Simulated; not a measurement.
# Ge3GdHf2, r2SCAN: a self-consistent calculation at fixed positions

Program: an electronic-structure code (development build), plane waves with its own PAW datasets. The cell is a known structure type with other elements put in, at an estimated volume. It was generated, and needn't be a real material.

## Input

Lengths are in Å, energies in eV and positions fractional. Keys for the starting density, mixing and convergence are left out.

```yaml
crystal:
  lattice:
    - [3.755682, 0.0, 0.0]
    - [0.0, 3.755682, 0.0]
    - [0.0, 0.0, 8.231069]
  atoms:
    - { symbol: Ge, position: [0.5, 0.5, 0.0] }
    - { symbol: Gd, position: [0.0, 0.0, 0.0] }
    - { symbol: Hf, position: [0.0, 0.5, 0.734] }
    - { symbol: Hf, position: [0.5, 0.0, 0.266] }
    - { symbol: Ge, position: [0.0, 0.5, 0.382] }
    - { symbol: Ge, position: [0.5, 0.0, 0.618] }
kpoints:
  mp_grid: { grid: [5, 5, 3], shift: [0.0, 0.0, 0.0] }
magnetization:
  spin_polarized: false
scf:
  occupations: { method: cold, width: 0.0981 }
hamiltonian:
  pseudopotentials: { kind: paw }
  xc: r2scan
basis:
  ecutwfc: 500
```

## Result

- Free energy: -53713.0574 eV per cell, -8952.1762 eV per atom (its zero depends on the PAW datasets)
- Energy extrapolated to zero smearing: -53713.0574 eV per cell
- Valence electrons: 112
- k-points at the start of the run: 38 (the crystal's symmetry wasn't imposed)
- Spin: not polarised

Electrons near each atom are the smooth valence density's integral over a sphere (radii in Å: Ge 1.40, Gd 1.40, Hf 1.40). The spheres may overlap, only waves up to 11 Å⁻¹ are summed, and the values aren't ionic charges.

| Atom | Electrons |
|---|---|
| Ge 1 | 13.55 |
| Gd 2 | 16.44 |
| Hf 3 | 24.02 |
| Hf 4 | 24.02 |
| Ge 5 | 13.05 |
| Ge 6 | 13.05 |

Long-wave Fourier components of the smooth valence density, as its integral over the cell times exp(-iG·r), in electrons:

| h k l | d, Å | Re | Im |
|---|---|---|---|
| 0 0 1 | 8.231 | 5.37 | 0.00 |
| 0 0 2 | 4.115 | -13.8 | 0.00 |
| 0 1 0 | 3.756 | 1.49 | 0.00 |
| 1 0 0 | 3.756 | 1.49 | 0.00 |
| 0 1 1 | 3.417 | 1.24 | -23.3 |
| 0 1 -1 | 3.417 | 1.24 | 23.3 |
| 1 0 1 | 3.417 | 1.24 | 23.3 |
| 1 0 -1 | 3.417 | 1.24 | -23.3 |
| 0 1 2 | 2.774 | 0.50 | -12.0 |
| 0 1 -2 | 2.774 | 0.51 | 12.0 |
| 1 0 2 | 2.774 | 0.50 | 12.0 |
| 1 0 -2 | 2.774 | 0.51 | -12.0 |
| 0 0 3 | 2.744 | 40.1 | 0.00 |
| 1 1 0 | 2.656 | -31.3 | 0.00 |

This state isn't known to be the ground state.
